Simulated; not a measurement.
# Ti4Eu4Si4, PBE: a self-consistent calculation at fixed positions

Program: an electronic-structure code (development build), plane waves with its own PAW datasets. The cell is a known structure type with other elements put in, at an estimated volume. It was generated, and needn't be a real material.

## Input

Lengths are in Å, energies in eV and positions fractional. Keys for the starting density, mixing and convergence are left out.

```yaml
crystal:
  lattice:
    - [4.12663405, 4.12663405, 0.0]
    - [4.12663405, -4.12663405, 0.0]
    - [0.0, 0.0, 7.79226064]
  atoms:
    - { symbol: Ti, position: [0.0, 0.75, 0.0] }
    - { symbol: Ti, position: [0.5, 0.25, 0.0] }
    - { symbol: Ti, position: [0.0, 0.25, 0.0] }
    - { symbol: Ti, position: [0.5, 0.75, 0.0] }
    - { symbol: Eu, position: [0.25, 0.0, 0.651] }
    - { symbol: Eu, position: [0.75, 0.5, 0.651] }
    - { symbol: Eu, position: [0.25, 0.5, 0.349] }
    - { symbol: Eu, position: [0.75, 0.0, 0.349] }
    - { symbol: Si, position: [0.25, 0.0, 0.244] }
    - { symbol: Si, position: [0.75, 0.5, 0.244] }
    - { symbol: Si, position: [0.25, 0.5, 0.756] }
    - { symbol: Si, position: [0.75, 0.0, 0.756] }
kpoints:
  mp_grid: { grid: [3, 3, 3], shift: [0.5, 0.5, 0.5] }
magnetization:
  spin_polarized: true
scf:
  occupations: { method: fermi_dirac }
hamiltonian:
  pseudopotentials: { kind: paw }
  xc: pbe
basis:
  ecutwfc: 420
```

## Result

- Free energy: -47613.4320 eV per cell, -3967.7860 eV per atom (its zero depends on the PAW datasets)
- Energy extrapolated to zero smearing: -47613.0650 eV per cell
- Valence electrons: 132
- k-points at the start of the run: 6
- Spin: collinear
- Total spin moment of the cell: about 25.7 μB

Electrons near each atom are the smooth valence density's integral over a sphere (radii in Å: Ti 1.40, Eu 1.40, Si 1.40). The spheres may overlap, only waves up to 11 Å⁻¹ are summed, and the values aren't ionic charges. The spin moments are the program's own, from other spheres that don't overlap.

| Atom | Electrons | Spin moment, μB |
|---|---|---|
| Ti 1 | 10.77 | -0.41 |
| Ti 2 | 10.77 | -0.41 |
| Ti 3 | 10.77 | -0.41 |
| Ti 4 | 10.77 | -0.41 |
| Eu 5 | 14.83 | 6.63 |
| Eu 6 | 14.83 | 6.63 |
| Eu 7 | 14.83 | 6.63 |
| Eu 8 | 14.83 | 6.63 |
| Si 9 | 3.36 | -0.04 |
| Si 10 | 3.36 | -0.04 |
| Si 11 | 3.36 | -0.04 |
| Si 12 | 3.36 | -0.04 |

Long-wave Fourier components of the smooth valence density, as its integral over the cell times exp(-iG·r), in electrons:

| h k l | d, Å | Re | Im |
|---|---|---|---|
| 0 0 1 | 7.792 | 8.86 | 0.00 |
| 0 0 2 | 3.896 | 11.5 | 0.00 |
| 1 1 1 | 3.647 | 29.7 | 0.00 |
| 1 1 -1 | 3.647 | -29.7 | 0.00 |
| 1 -1 1 | 3.647 | 29.7 | 0.00 |
| 1 -1 -1 | 3.647 | -29.7 | 0.00 |
| 0 2 0 | 2.918 | 13.6 | 0.00 |
| 2 0 0 | 2.918 | -13.6 | 0.00 |
| 1 1 2 | 2.833 | -34.9 | 0.00 |
| 1 1 -2 | 2.833 | 34.9 | 0.00 |
| 1 -1 2 | 2.833 | -34.9 | 0.00 |
| 1 -1 -2 | 2.833 | 34.9 | 0.00 |
| 0 2 1 | 2.733 | -47.4 | 0.00 |
| 0 2 -1 | 2.733 | -47.4 | 0.00 |

This state isn't known to be the ground state.
